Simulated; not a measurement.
# Te4CdSi2, a composed functional: a self-consistent calculation at fixed positions

Program: an electronic-structure code (development build), plane waves with its own PAW datasets. The cell is a known structure type with other elements put in, then strained and with its atoms displaced. It was generated, and needn't be a real material.

## Input

Lengths are in Å, energies in eV and positions fractional. Keys for the starting density, mixing and convergence are left out.

```yaml
crystal:
  lattice:
    - [-0.215004, 5.890569, -0.113817]
    - [6.071878, -0.215004, 0.016441]
    - [2.911739, 2.95338, -6.289448]
  atoms:
    - { symbol: Te, position: [0.375941, 0.379377, 0.735262] }
    - { symbol: Te, position: [0.624177, 0.139047, 0.263277] }
    - { symbol: Te, position: [0.886551, 0.894521, 0.742703] }
    - { symbol: Te, position: [0.124266, 0.630072, 0.249225] }
    - { symbol: Cd, position: [0.001672, 0.991546, 0.015367] }
    - { symbol: Si, position: [0.737675, 0.241236, 0.503887] }
    - { symbol: Si, position: [0.493156, 0.500157, 0.004116] }
kpoints:
  mp_grid: { grid: [4, 4, 3], shift: [0.5, 0.5, 0.0] }
magnetization:
  spin_polarized: false
scf:
  occupations: { method: fermi_dirac }
  lower_state_search: "off"
hamiltonian:
  pseudopotentials: { kind: paw }
  xc: { exchange: slater, correlation: pbe }
basis:
  ecutwfc: 420
```

## Result

- Free energy: -36321.8973 eV per cell, -5188.8425 eV per atom (its zero depends on the PAW datasets)
- Energy extrapolated to zero smearing: -36321.8371 eV per cell
- Valence electrons: 92
- k-points at the start of the run: 24
- Spin: not polarised

Electrons near each atom are the smooth valence density's integral over a sphere (radii in Å: Te 1.40, Cd 1.40, Si 1.40). The spheres may overlap, only waves up to 11 Å⁻¹ are summed, and the values aren't ionic charges.

| Atom | Electrons |
|---|---|
| Te 1 | 14.14 |
| Te 2 | 14.17 |
| Te 3 | 14.11 |
| Te 4 | 14.14 |
| Cd 5 | 18.98 |
| Si 6 | 3.26 |
| Si 7 | 3.05 |

Long-wave Fourier components of the smooth valence density, as its integral over the cell times exp(-iG·r), in electrons:

| h k l | d, Å | Re | Im |
|---|---|---|---|
| 0 0 1 | 6.237 | 14.8 | -1.77 |
| 0 1 0 | 5.458 | 15.2 | -3.09 |
| 0 1 1 | 5.444 | 14.8 | 4.69 |
| 1 0 1 | 5.395 | 16.6 | -4.18 |
| 1 0 0 | 5.241 | 15.1 | 1.56 |
| 1 -1 0 | 4.378 | 16.2 | -1.71 |
| 1 1 1 | 4.075 | 15.7 | -2.21 |
| 1 -1 1 | 3.636 | 15.1 | 40.8 |
| 1 -1 -1 | 3.533 | 19.2 | -41.7 |
| 1 0 2 | 3.456 | 10.2 | -1.83 |
| 1 1 2 | 3.449 | 14.9 | -43.3 |
| 0 1 -1 | 3.434 | 12.3 | 3.30 |
| 0 1 2 | 3.423 | 13.5 | -0.40 |
| 1 1 0 | 3.375 | 20.5 | 41.7 |

This state isn't known to be the ground state.
